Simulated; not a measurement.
# YSbNi, a composed functional: a self-consistent calculation at fixed positions

Program: an electronic-structure code (development build), plane waves with its own PAW datasets. The cell is a known structure type with other elements put in, then strained and with its atoms displaced. It was generated, and needn't be a real material.

## Input

Lengths are in Å, energies in eV and positions fractional. Keys for the starting density, mixing and convergence are left out.

```yaml
crystal:
  lattice:
    - [0.009604, 3.22668, 3.227577]
    - [3.241456, -0.024085, 3.261266]
    - [3.236934, 3.255847, -0.019563]
  atoms:
    - { symbol: "Y", position: [0.489731, 0.500033, 0.507851] }
    - { symbol: Sb, position: [0.009248, 0.966433, 0.023727] }
    - { symbol: Ni, position: [0.254084, 0.247814, 0.262099] }
kpoints:
  mp_grid: { grid: [5, 5, 5], shift: [0.0, 0.0, 0.5] }
magnetization:
  spin_polarized: false
scf:
  occupations: { method: fermi_dirac }
  lower_state_search: "off"
hamiltonian:
  pseudopotentials: { kind: paw }
  xc: { exchange: slater, correlation: pbe }
basis:
  ecutwfc: 420
```

## Result

- Free energy: -15725.1267 eV per cell, -5241.7089 eV per atom (its zero depends on the PAW datasets)
- Energy extrapolated to zero smearing: -15725.1227 eV per cell
- Valence electrons: 44
- k-points at the start of the run: 63
- Spin: not polarised

Electrons near each atom are the smooth valence density's integral over a sphere (radii in Å: Y 1.40, Sb 1.40, Ni 1.38). The spheres may overlap, only waves up to 11 Å⁻¹ are summed, and the values aren't ionic charges.

| Atom | Electrons |
|---|---|
| Y 1 | 8.92 |
| Sb 2 | 13.13 |
| Ni 3 | 17.56 |

Long-wave Fourier components of the smooth valence density, as the integral over the cell of the density times exp(-iG·r), in electrons:

| h k l | d, Å | Re | Im |
|---|---|---|---|
| 0 1 0 | 3.773 | 3.87 | -12.8 |
| 0 0 1 | 3.766 | 2.65 | -16.2 |
| 1 1 1 | 3.736 | 5.21 | 14.8 |
| 1 0 0 | 3.722 | 3.49 | -15.9 |
| 1 1 0 | 3.254 | 0.88 | 1.97 |
| 1 0 1 | 3.253 | 0.86 | -0.42 |
| 0 1 1 | 3.234 | 0.96 | 1.18 |
| 0 1 -1 | 2.320 | 21.8 | 3.65 |
| 1 2 1 | 2.299 | 21.8 | 0.63 |
| 1 1 2 | 2.296 | 21.8 | -3.01 |
| 1 -1 0 | 2.292 | 21.7 | -2.02 |
| 1 0 -1 | 2.289 | 21.9 | 1.61 |
| 2 1 1 | 2.282 | 21.8 | -1.40 |
| 1 2 0 | 1.972 | 2.60 | 12.1 |

This state isn't known to be the ground state. Spin polarisation was switched off, and a magnetic state may lie much lower.
